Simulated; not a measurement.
# Hg2Cl4, r2SCAN: a self-consistent calculation at fixed positions

Program: an electronic-structure code (development build), plane waves with its own PAW datasets. The cell is a known structure type with other elements put in, at an estimated volume, with no exact symmetry. It was generated, and needn't be a real material.

## Input

Lengths are in Å, energies in eV and positions fractional. Keys for the starting density, mixing and convergence are left out.

```yaml
crystal:
  lattice:
    - [2.20894625, 3.2310091, -0.01442465]
    - [2.20471917, -3.22813307, 0.01924275]
    - [-0.01298663, 0.06175075, -11.87466308]
  atoms:
    - { symbol: Hg, position: [0.167263, 0.857432, 0.508514] }
    - { symbol: Hg, position: [0.878532, 0.131559, 0.990476] }
    - { symbol: Cl, position: [0.959799, 0.117852, 0.641523] }
    - { symbol: Cl, position: [0.167668, 0.905492, 0.141756] }
    - { symbol: Cl, position: [0.578886, 0.370223, 0.864635] }
    - { symbol: Cl, position: [0.437639, 0.569252, 0.369958] }
kpoints:
  mp_grid: { grid: [5, 5, 2], shift: [0.5, 0.0, 0.0] }
magnetization:
  spin_polarized: false
scf:
  occupations: { method: fermi_dirac, width: 0.0722 }
  lower_state_search: "off"
hamiltonian:
  pseudopotentials: { kind: paw }
  xc: r2scan
basis:
  ecutwfc: 500
```

## Result

- Free energy: -31994.0469 eV per cell, -5332.3412 eV per atom (its zero depends on the PAW datasets)
- Energy extrapolated to zero smearing: -31994.0469 eV per cell
- Valence electrons: 68
- k-points at the start of the run: 26
- Spin: not polarised

Electrons near each atom are the smooth valence density's integral over a sphere (radii in Å: Hg 1.40, Cl 1.28). The spheres may overlap, only waves up to 11 Å⁻¹ are summed, and the values aren't ionic charges.

| Atom | Electrons |
|---|---|
| Hg 1 | 18.63 |
| Hg 2 | 18.49 |
| Cl 3 | 6.33 |
| Cl 4 | 6.14 |
| Cl 5 | 6.23 |
| Cl 6 | 6.17 |

Long-wave Fourier components of the smooth valence density, as the integral over the cell of the density times exp(-iG·r), in electrons:

| h k l | d, Å | Re | Im |
|---|---|---|---|
| 0 0 1 | 11.874 | -0.18 | 2.28 |
| 0 0 2 | 5.937 | 30.8 | 0.37 |
| 0 0 3 | 3.958 | -0.34 | 4.67 |
| 1 0 0 | 3.646 | 15.9 | -4.82 |
| 0 1 0 | 3.642 | 18.5 | -1.20 |
| 1 0 1 | 3.490 | -4.12 | 23.6 |
| 0 1 -1 | 3.489 | -5.90 | -22.3 |
| 1 0 -1 | 3.482 | 8.28 | 18.5 |
| 0 1 1 | 3.474 | 9.20 | -19.6 |
| 1 -1 0 | 3.229 | 0.35 | -0.58 |
| 1 -1 1 | 3.124 | 1.25 | 16.7 |
| 0 1 -2 | 3.115 | 13.0 | 12.1 |
| 1 0 2 | 3.113 | 10.2 | -13.3 |
| 1 -1 -1 | 3.108 | 2.56 | 15.8 |

This state isn't known to be the ground state.
